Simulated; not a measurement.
# Pb4Al4Sr2, a composed functional: a self-consistent calculation at fixed positions

Program: an electronic-structure code (development build), plane waves with its own PAW datasets. The cell is a crystal's, with a point defect. It was generated, and needn't be a real material.

## Input

Lengths are in Å, energies in eV and positions fractional. Keys for the starting density, mixing and convergence are left out.

```yaml
crystal:
  lattice:
    - [-2.251756, 2.249408, 5.645024]
    - [4.499653, -0.000233, -0.001446]
    - [-0.000466, 8.995373, 0.000715]
  atoms:
    - { symbol: Pb, position: [0.753472, 0.376429, 0.313572] }
    - { symbol: Pb, position: [0.746383, 0.358889, 0.813161] }
    - { symbol: Pb, position: [0.2494, 0.620882, 0.183111] }
    - { symbol: Pb, position: [0.234411, 0.622232, 0.688841] }
    - { symbol: Al, position: [0.011139, 0.008452, 0.99737] }
    - { symbol: Sr, position: [0.00422, 0.003774, 0.496579] }
    - { symbol: Sr, position: [0.500057, 0.259625, 0.622207] }
    - { symbol: Al, position: [0.501188, 0.244754, 0.123154] }
    - { symbol: Al, position: [0.50003, 0.747298, 0.872329] }
    - { symbol: Al, position: [0.500853, 0.746873, 0.371273] }
kpoints:
  mp_grid: { grid: [3, 4, 2], shift: [0.0, 0.5, 0.0] }
magnetization:
  spin_polarized: false
scf:
  occupations: { method: fermi_dirac, width: 0.0963 }
  lower_state_search: "off"
hamiltonian:
  pseudopotentials: { kind: paw }
  xc: { exchange: { slater: 0.24, pbe: 0.76 }, correlation: pbesol }
basis:
  ecutwfc: 420
```

## Result

- Free energy: -56456.2302 eV per cell, -5645.6230 eV per atom (its zero depends on the PAW datasets)
- Energy extrapolated to zero smearing: -56456.1676 eV per cell
- Valence electrons: 88
- k-points at the start of the run: 12
- Spin: not polarised

Electrons near each atom are the smooth valence density's integral over a sphere (radii in Å: Pb 1.40, Al 1.40, Sr 1.40). The spheres may overlap, only waves up to 11 Å⁻¹ are summed, and the values aren't ionic charges.

| Atom | Electrons |
|---|---|
| Pb 1 | 12.45 |
| Pb 2 | 12.47 |
| Pb 3 | 12.41 |
| Pb 4 | 12.47 |
| Al 5 | 1.66 |
| Sr 6 | 8.11 |
| Sr 7 | 8.66 |
| Al 8 | 2.18 |
| Al 9 | 2.24 |
| Al 10 | 2.23 |

Long-wave Fourier components of the smooth valence density, as its integral over the cell times exp(-iG·r), in electrons:

| h k l | d, Å | Re | Im |
|---|---|---|---|
| 0 0 1 | 8.356 | -10.6 | 4.53 |
| 1 0 1 | 5.772 | -1.98 | -4.02 |
| 1 0 0 | 5.644 | -2.86 | -0.28 |
| 1 -1 0 | 4.181 | -21.0 | -4.98 |
| 0 1 0 | 4.179 | -20.4 | -6.31 |
| 1 0 2 | 4.178 | -21.7 | 4.40 |
| 0 0 2 | 4.178 | -19.8 | -5.00 |
| 1 0 -1 | 4.035 | -1.94 | 2.96 |
| 1 -1 1 | 3.962 | -1.73 | 3.37 |
| 0 1 1 | 3.961 | -0.58 | 3.93 |
| 1 -1 -1 | 3.549 | -8.44 | 4.86 |
| 0 1 -1 | 3.548 | -8.08 | 3.14 |
| 1 -1 2 | 3.181 | 30.4 | -0.41 |
| 0 1 2 | 3.181 | 30.4 | 1.30 |

This state isn't known to be the ground state.
